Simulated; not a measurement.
# O2LiRh, PBE: a self-consistent calculation at fixed positions

Program: an electronic-structure code (development build), plane waves with its own PAW datasets. The cell is a known structure type with other elements put in, then strained and with its atoms displaced. It was generated, and needn't be a real material.

## Input

Lengths are in Å, energies in eV and positions fractional. Keys for the starting density, mixing and convergence are left out.

```yaml
crystal:
  lattice:
    - [2.955357, -0.002932, 0.010211]
    - [-1.480218, 2.583732, -0.012089]
    - [0.018624, -1.734878, 4.975459]
  atoms:
    - { symbol: O, position: [0.194169, 0.440454, 0.70421] }
    - { symbol: O, position: [0.791753, 0.530283, 0.280222] }
    - { symbol: Li, position: [0.984066, 0.947918, 0.945233] }
    - { symbol: Rh, position: [0.488759, 0.935118, 0.484892] }
kpoints:
  mp_grid: { grid: [7, 7, 4], shift: [0.5, 0.0, 0.0] }
magnetization:
  spin_polarized: false
scf:
  occupations: { method: fermi_dirac }
  lower_state_search: "off"
hamiltonian:
  pseudopotentials: { kind: paw }
  xc: pbe
basis:
  ecutwfc: 420
```

## Result

- Free energy: -7741.7366 eV per cell, -1935.4342 eV per atom (its zero depends on the PAW datasets)
- Energy extrapolated to zero smearing: -7741.7364 eV per cell
- Valence electrons: 32
- k-points at the start of the run: 99
- Spin: not polarised

Electrons near each atom are the smooth valence density's integral over a sphere (radii in Å: O 0.95, Li 1.40, Rh 1.40). The spheres may overlap, only waves up to 11 Å⁻¹ are summed, and the values aren't ionic charges.

| Atom | Electrons |
|---|---|
| O 1 | 5.77 |
| O 2 | 5.76 |
| Li 3 | 3.05 |
| Rh 4 | 17.11 |

Long-wave Fourier components of the smooth valence density, as the integral over the cell of the density times exp(-iG·r), in electrons:

| h k l | d, Å | Re | Im |
|---|---|---|---|
| 0 0 1 | 4.971 | -14.3 | -0.64 |
| 0 1 -1 | 2.547 | -7.37 | -2.83 |
| 1 0 0 | 2.527 | -5.05 | -0.38 |
| 1 -1 0 | 2.526 | -7.15 | 2.62 |
| 0 0 2 | 2.485 | 3.17 | 2.08 |
| 0 1 0 | 2.436 | 2.30 | 3.34 |
| 1 -1 1 | 2.434 | 2.79 | -1.92 |
| 1 0 -1 | 2.421 | 2.78 | -0.59 |
| 0 1 -2 | 2.128 | 15.0 | 1.01 |
| 1 0 1 | 2.115 | 14.1 | 2.38 |
| 1 -1 -1 | 2.106 | 14.1 | -4.47 |
| 1 -1 2 | 1.954 | -2.36 | 1.75 |
| 0 1 1 | 1.947 | -1.70 | -1.80 |
| 1 0 -2 | 1.941 | -4.28 | -0.10 |

This state isn't known to be the ground state.
